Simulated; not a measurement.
# SiH4, PBE: a self-consistent calculation at fixed positions

Program: an electronic-structure code (development build), plane waves with its own PAW datasets. The system is an isolated atom, molecule or cluster in a periodic box.

## Input

Lengths are in Å, energies in eV and positions fractional. Keys for the starting density, mixing and convergence are left out.

```yaml
crystal:
  lattice:
    - [9.685724, 0.0, 0.0]
    - [0.0, 9.44151, 0.0]
    - [0.0, 0.0, 9.727431]
  atoms:
    - { symbol: Si, position: [0.48098179, 0.497652747, 0.519179511] }
    - { symbol: H, position: [0.449255029, 0.556547307, 0.382278846] }
    - { symbol: H, position: [0.481723904, 0.606144459, 0.617721154] }
    - { symbol: H, position: [0.383924932, 0.393855541, 0.549559226] }
    - { symbol: H, position: [0.616075068, 0.433395849, 0.508762909] }
kpoints:
  mp_grid: { grid: [1, 1, 1], shift: [0.0, 0.0, 0.0] }
magnetization:
  spin_polarized: false
scf:
  occupations: { method: gaussian, width: 0.0328 }
  lower_state_search: "off"
hamiltonian:
  pseudopotentials: { kind: paw }
  xc: pbe
basis:
  ecutwfc: 420
```

## Result

- Free energy: -699.0316 eV per cell, -139.8063 eV per atom (its zero depends on the PAW datasets)
- Energy extrapolated to zero smearing: -699.0316 eV per cell
- Valence electrons: 8
- k-points at the start of the run: 1
- Spin: not polarised

Electrons near each atom are the smooth valence density's integral over a sphere (radii in Å: Si 1.40, H 0.66). The spheres may overlap, only waves up to 11 Å⁻¹ are summed, and the values aren't ionic charges.

| Atom | Electrons |
|---|---|
| Si 1 | 4.26 |
| H 2 | 0.73 |
| H 3 | 0.77 |
| H 4 | 0.78 |
| H 5 | 0.75 |

Long-wave Fourier components of the smooth valence density, as its integral over the cell times exp(-iG·r), in electrons:

| h k l | d, Å | Re | Im |
|---|---|---|---|
| 0 0 1 | 9.727 | -6.81 | 0.76 |
| 1 0 0 | 9.686 | -6.81 | -0.83 |
| 0 1 0 | 9.441 | -6.80 | -0.11 |
| 1 0 1 | 6.864 | 5.83 | -0.01 |
| 1 0 -1 | 6.864 | 5.69 | 1.26 |
| 0 1 1 | 6.775 | 5.83 | -0.20 |
| 0 1 -1 | 6.775 | 5.76 | 0.85 |
| 1 1 0 | 6.761 | 5.83 | 0.50 |
| 1 -1 0 | 6.761 | 5.76 | 0.78 |
| 1 1 1 | 5.552 | -4.93 | -0.24 |
| 1 1 -1 | 5.552 | -4.92 | -0.85 |
| 1 -1 1 | 5.552 | -4.96 | 0.18 |
| 1 -1 -1 | 5.552 | -4.86 | -0.96 |
| 0 0 2 | 4.864 | 4.10 | -1.18 |

This state isn't known to be the ground state.
